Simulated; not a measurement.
# Pt4Pd4Eu4, r2SCAN: a self-consistent calculation at fixed positions

Program: an electronic-structure code (development build), plane waves with its own PAW datasets. The cell is a known structure type with other elements put in, at an estimated volume. It was generated, and needn't be a real material.

## Input

Lengths are in Å, energies in eV and positions fractional. Keys for the starting density, mixing and convergence are left out.

```yaml
crystal:
  lattice:
    - [7.625285, 0.0, 0.0]
    - [0.0, 4.453385, 0.0]
    - [0.0, 0.0, 8.762428]
  atoms:
    - { symbol: Pt, position: [0.1368, 0.25, 0.0623] }
    - { symbol: Pt, position: [0.3632, 0.75, 0.5623] }
    - { symbol: Pt, position: [0.6368, 0.25, 0.4377] }
    - { symbol: Pt, position: [0.8632, 0.75, 0.9377] }
    - { symbol: Pd, position: [0.2748, 0.25, 0.37819] }
    - { symbol: Pd, position: [0.2252, 0.75, 0.87819] }
    - { symbol: Pd, position: [0.7748, 0.25, 0.12181] }
    - { symbol: Pd, position: [0.7252, 0.75, 0.62181] }
    - { symbol: Eu, position: [0.0298, 0.25, 0.67711] }
    - { symbol: Eu, position: [0.4702, 0.75, 0.17711] }
    - { symbol: Eu, position: [0.5298, 0.25, 0.82289] }
    - { symbol: Eu, position: [0.9702, 0.75, 0.32289] }
kpoints:
  mp_grid: { grid: [3, 4, 2], shift: [0.0, 0.5, 0.0] }
magnetization:
  spin_polarized: false
scf:
  occupations: { method: fermi_dirac }
  lower_state_search: standard
hamiltonian:
  pseudopotentials: { kind: paw }
  xc: r2scan
basis:
  ecutwfc: 500
```

## Result

- Free energy: -113187.4948 eV per cell, -9432.2912 eV per atom (its zero depends on the PAW datasets)
- Energy extrapolated to zero smearing: -113187.1870 eV per cell
- Valence electrons: 212
- k-points at the start of the run: 8
- Spin: not polarised

Electrons near each atom are the smooth valence density's integral over a sphere (radii in Å: Pt 1.40, Pd 1.40, Eu 1.40). The spheres may overlap, only waves up to 11 Å⁻¹ are summed, and the values aren't ionic charges.

| Atom | Electrons |
|---|---|
| Pt 1 | 16.78 |
| Pt 2 | 16.78 |
| Pt 3 | 16.78 |
| Pt 4 | 16.78 |
| Pd 5 | 17.20 |
| Pd 6 | 17.20 |
| Pd 7 | 17.20 |
| Pd 8 | 17.20 |
| Eu 9 | 14.56 |
| Eu 10 | 14.56 |
| Eu 11 | 14.56 |
| Eu 12 | 14.56 |

Long-wave Fourier components of the smooth valence density, as its integral over the cell times exp(-iG·r), in electrons:

| h k l | d, Å | Re | Im |
|---|---|---|---|
| 1 0 1 | 5.752 | 20.5 | 0.00 |
| 1 0 -1 | 5.752 | 20.5 | 0.00 |
| 0 0 2 | 4.381 | 12.0 | 0.00 |
| 0 1 1 | 3.970 | -17.1 | 0.00 |
| 0 1 -1 | 3.970 | 17.1 | 0.00 |
| 2 0 0 | 3.813 | -17.5 | 0.00 |
| 1 0 2 | 3.799 | 19.0 | 0.00 |
| 1 0 -2 | 3.799 | -19.0 | 0.00 |
| 1 1 1 | 3.521 | 5.92 | 0.00 |
| 1 1 -1 | 3.521 | 5.92 | 0.00 |
| 1 -1 1 | 3.521 | -5.92 | 0.00 |
| 1 -1 -1 | 3.521 | -5.92 | 0.00 |
| 2 0 1 | 3.496 | 6.43 | 0.00 |
| 2 0 -1 | 3.496 | -6.43 | 0.00 |

This state isn't known to be the ground state.
